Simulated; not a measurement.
# Ba2P6NaAl, PBE: a self-consistent calculation at fixed positions

Program: an electronic-structure code (development build), plane waves with its own PAW datasets. The cell is a known structure type with other elements put in, at an estimated volume. It was generated, and needn't be a real material.

## Input

Lengths are in Å, energies in eV and positions fractional. Keys for the starting density, mixing and convergence are left out.

```yaml
crystal:
  lattice:
    - [0.0, 4.596457, 4.596457]
    - [4.596457, 0.0, 4.596457]
    - [4.596457, 4.596457, 0.0]
  atoms:
    - { symbol: Ba, position: [0.25, 0.25, 0.25] }
    - { symbol: Ba, position: [0.75, 0.75, 0.75] }
    - { symbol: P, position: [0.7744, 0.2256, 0.2256] }
    - { symbol: P, position: [0.2256, 0.7744, 0.2256] }
    - { symbol: P, position: [0.2256, 0.7744, 0.7744] }
    - { symbol: P, position: [0.7744, 0.2256, 0.7744] }
    - { symbol: P, position: [0.2256, 0.2256, 0.7744] }
    - { symbol: P, position: [0.7744, 0.7744, 0.2256] }
    - { symbol: Na, position: [0.5, 0.5, 0.5] }
    - { symbol: Al, position: [0.0, 0.0, 0.0] }
kpoints:
  mp_grid: { grid: [4, 4, 4], shift: [0.0, 0.0, 0.0] }
magnetization:
  spin_polarized: false
scf:
  occupations: { method: cold, width: 0.0101 }
  lower_state_search: "off"
hamiltonian:
  pseudopotentials: { kind: paw }
  xc: pbe
basis:
  ecutwfc: 420
```

## Result

- Free energy: -18453.0503 eV per cell, -1845.3050 eV per atom (its zero depends on the PAW datasets)
- Energy extrapolated to zero smearing: -18453.0497 eV per cell
- Valence electrons: 62
- k-points at the start of the run: 8
- Spin: not polarised

Electrons near each atom are the smooth valence density's integral over a sphere (radii in Å: Ba 1.40, P 1.39, Na 1.40, Al 1.40). The spheres may overlap, only waves up to 11 Å⁻¹ are summed, and the values aren't ionic charges.

| Atom | Electrons |
|---|---|
| Ba 1 | 7.44 |
| Ba 2 | 7.44 |
| P 3 | 4.51 |
| P 4 | 4.51 |
| P 5 | 4.51 |
| P 6 | 4.51 |
| P 7 | 4.51 |
| P 8 | 4.51 |
| Na 9 | 8.85 |
| Al 10 | 4.45 |

Long-wave Fourier components of the smooth valence density, as its integral over the cell times exp(-iG·r), in electrons:

| h k l | d, Å | Re | Im |
|---|---|---|---|
| 0 0 1 | 5.308 | -2.80 | 0.00 |
| 0 1 0 | 5.308 | -2.80 | 0.00 |
| 1 0 0 | 5.308 | -2.80 | 0.00 |
| 1 1 1 | 5.308 | -2.80 | 0.00 |
| 0 1 1 | 4.596 | 4.07 | 0.00 |
| 1 0 1 | 4.596 | 4.07 | 0.00 |
| 1 1 0 | 4.596 | 4.07 | 0.00 |
| 0 1 -1 | 3.250 | 11.7 | 0.00 |
| 1 0 -1 | 3.250 | 11.7 | 0.00 |
| 1 1 2 | 3.250 | 11.7 | 0.00 |
| 1 2 1 | 3.250 | 11.7 | 0.00 |
| 1 -1 0 | 3.250 | 11.7 | 0.00 |
| 2 1 1 | 3.250 | 11.7 | 0.00 |
| 0 1 2 | 2.772 | -6.36 | 0.00 |

This state isn't known to be the ground state.
